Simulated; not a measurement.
# Sc2Yb2Si2, a composed functional: a self-consistent calculation at fixed positions

Program: an electronic-structure code (development build), plane waves with its own PAW datasets. The cell is a known structure type with other elements put in, at an estimated volume. It was generated, and needn't be a real material.

## Input

Lengths are in Å, energies in eV and positions fractional. Keys for the starting density, mixing and convergence are left out.

```yaml
crystal:
  lattice:
    - [0.0, 4.14910863, 0.0]
    - [4.14910863, 0.0, 0.0]
    - [2.07455431, 2.07455431, -7.62199474]
  atoms:
    - { symbol: Sc, position: [0.5, 0.0, 0.0] }
    - { symbol: Sc, position: [0.0, 0.5, 0.0] }
    - { symbol: Yb, position: [0.326, 0.326, 0.348], spin: 1.0 }
    - { symbol: Yb, position: [0.674, 0.674, 0.652], spin: -1.0 }
    - { symbol: Si, position: [0.124, 0.124, 0.752] }
    - { symbol: Si, position: [0.876, 0.876, 0.248] }
kpoints:
  mp_grid: { grid: [5, 5, 3], shift: [0, 0, 0] }
magnetization:
  spin_polarized: true
scf:
  occupations: { method: methfessel_paxton, width: 0.1905 }
hamiltonian:
  pseudopotentials: { kind: paw }
  xc:
    exchange: pbe
    correlation: pbe
    exx: { coeff: 0.409, omega: 0.256 }
basis:
  ecutwfc: 420
```

## Result

- Free energy: -33136.0142 eV per cell, -5522.6690 eV per atom (its zero depends on the PAW datasets)
- Energy extrapolated to zero smearing: -33136.0161 eV per cell
- Valence electrons: 78
- k-points at the start of the run: 24
- Spin: collinear
- Total spin moment of the cell: about 1.6 μB

Electrons near each atom are the smooth valence density's integral over a sphere (radii in Å: Sc 1.40, Yb 1.40, Si 1.40). The spheres may overlap, only waves up to 11 Å⁻¹ are summed, and the values aren't ionic charges. The spin moments are the program's own, from other spheres that don't overlap.

| Atom | Electrons | Spin moment, μB |
|---|---|---|
| Sc 1 | 9.59 | 0.16 |
| Sc 2 | 9.59 | 0.16 |
| Yb 3 | 21.77 | 1.22 |
| Yb 4 | 21.77 | -0.81 |
| Si 5 | 3.44 | -0.03 |
| Si 6 | 3.44 | -0.04 |

Long-wave Fourier components of the smooth valence density, as its integral over the cell times exp(-iG·r), in electrons:

| h k l | d, Å | Re | Im |
|---|---|---|---|
| 0 0 1 | 7.622 | -5.80 | 0.00 |
| 0 1 0 | 4.003 | -14.4 | 0.00 |
| 0 1 1 | 4.003 | -14.4 | 0.00 |
| 1 0 0 | 4.003 | -14.4 | 0.00 |
| 1 0 1 | 4.003 | -14.4 | 0.00 |
| 0 0 2 | 3.811 | -1.15 | 0.00 |
| 0 1 2 | 3.214 | 31.4 | 0.00 |
| 1 0 2 | 3.214 | 31.4 | 0.00 |
| 0 1 -1 | 3.214 | 31.4 | 0.00 |
| 1 0 -1 | 3.214 | 31.4 | 0.00 |
| 1 1 1 | 2.934 | 21.9 | 0.00 |
| 1 -1 0 | 2.934 | 21.9 | 0.00 |
| 1 1 2 | 2.738 | -29.0 | 0.00 |
| 1 1 0 | 2.738 | -29.0 | 0.00 |

This state isn't known to be the ground state.
